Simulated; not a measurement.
# EuAg4Sb2, PBE: a self-consistent calculation at fixed positions

Program: an electronic-structure code (development build), plane waves with its own PAW datasets. The cell is strained, with displaced atoms. It was generated, and needn't be a real material.

## Input

Lengths are in Å, energies in eV and positions fractional. Keys for the starting density, mixing and convergence are left out.

```yaml
crystal:
  lattice:
    - [2.317093, 4.006103, 0.004955]
    - [-2.308603, 4.001201, 0.000356]
    - [0.005182, -2.66376, 8.019879]
  atoms:
    - { symbol: Eu, position: [0.970748, 0.985446, 0.983251] }
    - { symbol: Ag, position: [0.166828, 0.140504, 0.423899] }
    - { symbol: Ag, position: [0.877608, 0.837632, 0.549244] }
    - { symbol: Ag, position: [0.482536, 0.403066, 0.295383] }
    - { symbol: Ag, position: [0.588291, 0.568665, 0.708496] }
    - { symbol: Sb, position: [0.259743, 0.30539, 0.796108] }
    - { symbol: Sb, position: [0.764213, 0.714708, 0.216488] }
kpoints:
  mp_grid: { grid: [5, 5, 3], shift: [0.0, 0.5, 0.0] }
magnetization:
  spin_polarized: true
scf:
  occupations: { method: fermi_dirac, width: 0.1413 }
hamiltonian:
  pseudopotentials: { kind: paw }
  xc: pbe
basis:
  ecutwfc: 420
```

## Result

- Free energy: -52099.3683 eV per cell, -7442.7669 eV per atom (its zero depends on the PAW datasets)
- Energy extrapolated to zero smearing: -52099.2646 eV per cell
- Valence electrons: 123
- k-points at the start of the run: 38
- Spin: collinear
- Total spin moment of the cell: about 6.8 μB

Electrons near each atom are the smooth valence density's integral over a sphere (radii in Å: Eu 1.40, Ag 1.40, Sb 1.40). The spheres may overlap, only waves up to 11 Å⁻¹ are summed, and the values aren't ionic charges. The spin moments are the program's own, from other spheres that don't overlap.

| Atom | Electrons | Spin moment, μB |
|---|---|---|
| Eu 1 | 14.88 | 6.62 |
| Ag 2 | 18.09 | 0.00 |
| Ag 3 | 18.10 | 0.00 |
| Ag 4 | 18.17 | -0.01 |
| Ag 5 | 18.14 | -0.01 |
| Sb 6 | 13.29 | -0.02 |
| Sb 7 | 13.27 | -0.02 |

Long-wave Fourier components of the smooth valence density, as its integral over the cell times exp(-iG·r), in electrons:

| h k l | d, Å | Re | Im |
|---|---|---|---|
| 0 0 1 | 8.022 | -20.3 | -1.30 |
| 0 0 2 | 4.011 | -12.0 | 8.21 |
| 1 0 0 | 3.956 | 2.66 | 5.82 |
| 1 1 -1 | 3.949 | 4.04 | 2.35 |
| 0 1 0 | 3.947 | -2.73 | 0.36 |
| 1 0 -1 | 3.801 | -0.14 | -0.09 |
| 1 1 0 | 3.800 | 1.71 | 4.01 |
| 0 1 -1 | 3.798 | 4.63 | 2.54 |
| 1 0 1 | 3.340 | 3.65 | 2.54 |
| 1 1 -2 | 3.331 | 1.48 | 5.76 |
| 0 1 1 | 3.330 | -2.54 | -3.65 |
| 1 1 1 | 3.080 | 11.5 | 3.22 |
| 0 1 -2 | 3.079 | 14.0 | 0.61 |
| 1 0 -2 | 3.077 | 14.0 | -2.56 |

This state isn't known to be the ground state.
